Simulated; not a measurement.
# Se4Cm2, PBE +U: a self-consistent calculation at fixed positions

Program: an electronic-structure code (development build), plane waves with its own PAW datasets. The cell is a known structure type with other elements put in, then strained and with its atoms displaced. It was generated, and needn't be a real material.

## Input

Lengths are in Å, energies in eV and positions fractional. Keys for the starting density, mixing and convergence are left out.

```yaml
crystal:
  lattice:
    - [4.175418, -0.000928, -0.004494]
    - [-0.000928, 4.169786, 0.001149]
    - [-0.009168, 0.002345, 8.515734]
  atoms:
    - { symbol: Se, position: [0.030822, 0.041761, 0.021473] }
    - { symbol: Se, position: [0.462749, 0.538406, 0.968947] }
    - { symbol: Se, position: [0.536017, 0.967155, 0.646296] }
    - { symbol: Se, position: [0.028541, 0.502392, 0.356094] }
    - { symbol: Cm, position: [0.426612, 0.001395, 0.274915] }
    - { symbol: Cm, position: [0.980545, 0.562798, 0.741048] }
kpoints:
  mp_grid: { grid: [4, 4, 2], shift: [0.0, 0.0, 0.0] }
magnetization:
  spin_polarized: false
scf:
  occupations: { method: methfessel_paxton, width: 0.2937 }
hamiltonian:
  pseudopotentials: { kind: paw }
  xc: pbe
  hubbard:
    projectors: all-electron-ortho-atomic
    sites: [{ species: Cm, l: f, u_eff: 4.83 }]
basis:
  ecutwfc: 420
```

## Result

- Free energy: -54258.1981 eV per cell, -9043.0330 eV per atom (its zero depends on the PAW datasets)
- Energy extrapolated to zero smearing: -54258.1988 eV per cell
- Valence electrons: 100
- k-points at the start of the run: 20
- Spin: not polarised

Electrons near each atom are the smooth valence density's integral over a sphere (radii in Å: Se 1.40, Cm 1.40). The spheres may overlap, only waves up to 11 Å⁻¹ are summed, and the values aren't ionic charges.

| Atom | Electrons |
|---|---|
| Se 1 | 14.94 |
| Se 2 | 14.94 |
| Se 3 | 15.09 |
| Se 4 | 15.09 |
| Cm 5 | 15.53 |
| Cm 6 | 15.57 |

Eigenvalues of the Hubbard occupation matrices (for one spin):

- Cm 5 5f: 0.01 0.01 0.02 0.82 0.98 0.98 0.99
- Cm 6 5f: 0.01 0.01 0.02 0.86 0.96 0.98 0.98

Long-wave Fourier components of the smooth valence density, as its integral over the cell times exp(-iG·r), in electrons:

| h k l | d, Å | Re | Im |
|---|---|---|---|
| 0 0 1 | 8.516 | 7.73 | 1.21 |
| 0 0 2 | 4.258 | -6.96 | 4.09 |
| 1 0 0 | 4.175 | 1.49 | -8.95 |
| 0 1 0 | 4.170 | 0.59 | 7.37 |
| 1 0 -1 | 3.752 | 11.4 | -3.58 |
| 1 0 1 | 3.746 | -9.36 | -5.87 |
| 0 1 1 | 3.746 | -8.35 | -9.05 |
| 0 1 -1 | 3.744 | 6.63 | 4.71 |
| 1 0 -2 | 2.984 | -6.64 | -11.7 |
| 0 1 2 | 2.980 | 0.52 | -28.3 |
| 0 1 -2 | 2.978 | -0.97 | 19.2 |
| 1 0 2 | 2.978 | 5.60 | 8.57 |
| 1 -1 0 | 2.951 | -16.8 | 2.94 |
| 1 1 0 | 2.950 | -18.7 | -4.10 |

This state isn't known to be the ground state.
